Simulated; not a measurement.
# PaNa3F8, r2SCAN +U: a self-consistent calculation at fixed positions

Program: an electronic-structure code (development build), plane waves with its own PAW datasets. The cell is strained, with displaced atoms. It was generated, and needn't be a real material.

## Input

Lengths are in Å, energies in eV and positions fractional. Keys for the starting density, mixing and convergence are left out.

```yaml
crystal:
  lattice:
    - [-0.010173, 5.461804, 0.008795]
    - [5.469345, -0.010173, 0.00033]
    - [2.729258, 2.717049, -5.426997]
  atoms:
    - { symbol: Pa, position: [0.001109, 0.000709, 0.018387] }
    - { symbol: Na, position: [0.263401, 0.742389, 0.502223] }
    - { symbol: Na, position: [0.765972, 0.266872, 0.492949] }
    - { symbol: Na, position: [0.486771, 0.487739, 0.985197] }
    - { symbol: F, position: [0.327501, 0.330685, 0.785263] }
    - { symbol: F, position: [0.363213, 0.887682, 0.752823] }
    - { symbol: F, position: [0.882277, 0.924935, 0.750522] }
    - { symbol: F, position: [0.885949, 0.345775, 0.763941] }
    - { symbol: F, position: [0.62954, 0.095366, 0.228144] }
    - { symbol: F, position: [0.632708, 0.645041, 0.240397] }
    - { symbol: F, position: [0.121208, 0.630446, 0.235831] }
    - { symbol: F, position: [0.119116, 0.094852, 0.234591] }
kpoints:
  mp_grid: { grid: [4, 4, 4], shift: [0.5, 0.5, 0.0] }
magnetization:
  spin_polarized: false
scf:
  occupations: { method: fermi_dirac, width: 0.0397 }
  lower_state_search: "off"
hamiltonian:
  pseudopotentials: { kind: paw }
  xc: r2scan
  hubbard:
    projectors: all-electron-ortho-atomic
    sites: [{ species: Pa, l: f, u_eff: 1.51 }]
basis:
  ecutwfc: 500
```

## Result

- Free energy: -24619.8716 eV per cell, -2051.6560 eV per atom (its zero depends on the PAW datasets)
- Energy extrapolated to zero smearing: -24619.8716 eV per cell
- Valence electrons: 96
- k-points at the start of the run: 32
- Spin: not polarised

Electrons near each atom are the smooth valence density's integral over a sphere (radii in Å: Pa 1.40, Na 1.40, F 0.96). The spheres may overlap, only waves up to 11 Å⁻¹ are summed, and the values aren't ionic charges.

| Atom | Electrons |
|---|---|
| Pa 1 | 9.80 |
| Na 2 | 8.34 |
| Na 3 | 8.35 |
| Na 4 | 8.31 |
| F 5 | 6.81 |
| F 6 | 6.74 |
| F 7 | 6.74 |
| F 8 | 6.76 |
| F 9 | 6.78 |
| F 10 | 6.75 |
| F 11 | 6.76 |
| F 12 | 6.82 |

Eigenvalues of the Hubbard occupation matrices (for one spin):

- Pa 1 5f: 0.06 0.06 0.06 0.08 0.09 0.10 0.16

Long-wave Fourier components of the smooth valence density, as its integral over the cell times exp(-iG·r), in electrons:

| h k l | d, Å | Re | Im |
|---|---|---|---|
| 0 0 1 | 5.431 | 5.50 | -0.47 |
| 1 0 0 | 4.886 | 3.60 | -2.03 |
| 0 1 0 | 4.885 | 5.49 | -1.79 |
| 0 1 1 | 4.885 | 7.24 | -2.17 |
| 1 0 1 | 4.873 | 2.98 | -1.27 |
| 1 -1 0 | 3.872 | -0.68 | 3.81 |
| 1 1 1 | 3.857 | -0.02 | 3.63 |
| 1 -1 -1 | 3.156 | 27.4 | -0.66 |
| 1 -1 1 | 3.150 | 23.9 | -0.54 |
| 1 1 0 | 3.149 | 24.2 | -1.72 |
| 1 1 2 | 3.142 | 25.4 | 0.38 |
| 1 0 -1 | 3.022 | -5.01 | -1.69 |
| 0 1 -1 | 3.019 | -6.32 | -2.47 |
| 0 1 2 | 3.019 | -5.11 | -5.05 |

This state isn't known to be the ground state.
